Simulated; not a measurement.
# LaCuGa3, a composed functional: a self-consistent calculation at fixed positions

Program: an electronic-structure code (development build), plane waves with its own PAW datasets. The cell is a known structure type with other elements put in, at an estimated volume. It was generated, and needn't be a real material.

## Input

Lengths are in Å, energies in eV and positions fractional. Keys for the starting density, mixing and convergence are left out.

```yaml
crystal:
  lattice:
    - [0.0, 4.213732, 0.0]
    - [4.213732, 0.0, 0.0]
    - [2.106866, 2.106866, -5.288214]
  atoms:
    - { symbol: La, position: [0.1352, 0.1352, 0.7296] }
    - { symbol: Cu, position: [0.52181, 0.52181, 0.95638] }
    - { symbol: Ga, position: [0.884, 0.384, 0.232] }
    - { symbol: Ga, position: [0.384, 0.884, 0.232] }
    - { symbol: Ga, position: [0.75099, 0.75099, 0.49802] }
kpoints:
  mp_grid: { grid: [3, 3, 2], shift: [0, 0, 0] }
magnetization:
  spin_polarized: false
scf:
  occupations: { method: fermi_dirac, width: 0.0302 }
hamiltonian:
  pseudopotentials: { kind: paw }
  xc: { preset: r2scan0, exx: 0.219 }
basis:
  ecutwfc: 500
```

## Result

The hybrid ran on the mesh above. Its free energy and density were then corrected to a 5×5×4 mesh, by adding the change that an r2SCAN run showed between the two meshes.

- Free energy: -24264.7084 eV per cell, -4852.9417 eV per atom (its zero depends on the PAW datasets)
- Valence electrons: 69
- k-points at the start of the run: 8
- Spin: not polarised

Electrons near each atom are the smooth valence density's integral over a sphere (radii in Å: La 1.40, Cu 1.40, Ga 1.40). The spheres may overlap, only waves up to 11 Å⁻¹ are summed, and the values aren't ionic charges.

| Atom | Electrons |
|---|---|
| La 1 | 8.13 |
| Cu 2 | 18.82 |
| Ga 3 | 12.20 |
| Ga 4 | 12.20 |
| Ga 5 | 12.42 |

Long-wave Fourier components of the smooth valence density, as its integral over the cell times exp(-iG·r), in electrons:

| h k l | d, Å | Re | Im |
|---|---|---|---|
| 0 0 1 | 5.288 | 6.94 | -10.4 |
| 0 1 0 | 3.914 | -12.2 | 8.24 |
| 0 1 1 | 3.914 | -12.2 | -8.25 |
| 1 0 0 | 3.914 | -12.2 | 8.24 |
| 1 0 1 | 3.914 | -12.2 | -8.25 |
| 1 1 1 | 2.980 | 9.30 | 0.00 |
| 1 -1 0 | 2.980 | 9.29 | 0.00 |
| 0 1 2 | 2.704 | -15.6 | 4.82 |
| 0 1 -1 | 2.704 | -15.6 | -4.82 |
| 1 0 2 | 2.704 | -15.6 | 4.82 |
| 1 0 -1 | 2.704 | -15.6 | -4.82 |
| 0 0 2 | 2.644 | 0.84 | 2.82 |
| 1 1 0 | 2.596 | 2.44 | -23.1 |
| 1 1 2 | 2.596 | 2.45 | 23.1 |

This state isn't known to be the ground state.
